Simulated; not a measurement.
# Sr2Ni2O4, a composed functional: a self-consistent calculation at fixed positions

Program: an electronic-structure code (development build), plane waves with its own PAW datasets. The cell matches entry 2002309 of the Crystallography Open Database, at 1.040 times its volume per atom.

## Input

Lengths are in Å, energies in eV and positions fractional. Keys for the starting density, mixing and convergence are left out.

```yaml
crystal:
  lattice:
    - [3.627589, 0.0, 0.0]
    - [1.813795, -8.287435, 0.0]
    - [0.0, 0.0, -3.965934]
  atoms:
    - { symbol: Sr, position: [0.331, 0.338, 0.75] }
    - { symbol: Sr, position: [0.669, 0.662, 0.25] }
    - { symbol: Ni, position: [0.061, 0.878, 0.75] }
    - { symbol: Ni, position: [0.939, 0.122, 0.25] }
    - { symbol: O, position: [0.945, 0.11, 0.75] }
    - { symbol: O, position: [0.055, 0.89, 0.25] }
    - { symbol: O, position: [0.181, 0.638, 0.75] }
    - { symbol: O, position: [0.819, 0.362, 0.25] }
kpoints:
  mp_grid: { grid: [3, 1, 3], shift: [0, 0, 0] }
magnetization:
  spin_polarized: false
scf:
  occupations: { method: gaussian, width: 0.065 }
hamiltonian:
  pseudopotentials: { kind: paw }
  xc:
    exchange: pbe
    correlation: pbe
    exx: { coeff: 0.301, omega: 0.173 }
basis:
  ecutwfc: 420
```

## Result

The hybrid ran on the mesh above. Its free energy and density were then corrected to a 5×2×5 mesh, by adding the change that a PBE run showed between the two meshes.

- Free energy: -21043.8915 eV per cell, -2630.4864 eV per atom (its zero depends on the PAW datasets)
- Valence electrons: 80
- k-points at the start of the run: 4
- Spin: not polarised

Electrons near each atom are the smooth valence density's integral over a sphere (radii in Å: Sr 1.40, Ni 1.38, O 0.95). The spheres may overlap, only waves up to 11 Å⁻¹ are summed, and the values aren't ionic charges.

| Atom | Electrons |
|---|---|
| Sr 1 | 8.09 |
| Sr 2 | 8.09 |
| Ni 3 | 17.85 |
| Ni 4 | 17.85 |
| O 5 | 5.72 |
| O 6 | 5.72 |
| O 7 | 5.66 |
| O 8 | 5.66 |

Long-wave Fourier components of the smooth valence density, as its integral over the cell times exp(-iG·r), in electrons:

| h k l | d, Å | Re | Im |
|---|---|---|---|
| 0 1 0 | 8.287 | 16.9 | 0.00 |
| 0 2 0 | 4.144 | -4.31 | 0.00 |
| 0 1 1 | 3.577 | -11.9 | 0.00 |
| 0 1 -1 | 3.577 | 11.9 | 0.00 |
| 1 1 0 | 3.544 | 34.8 | 0.00 |
| 1 0 0 | 3.544 | 34.8 | 0.00 |
| 1 2 0 | 3.032 | 16.1 | 0.00 |
| 1 -1 0 | 3.032 | 16.1 | 0.00 |
| 0 2 1 | 2.865 | -16.9 | 0.00 |
| 0 2 -1 | 2.865 | 16.9 | 0.00 |
| 0 3 0 | 2.763 | -5.62 | 0.00 |
| 1 1 1 | 2.643 | -21.1 | 0.00 |
| 1 1 -1 | 2.643 | 21.1 | 0.00 |
| 1 0 1 | 2.643 | 21.1 | 0.00 |

This state isn't known to be the ground state.
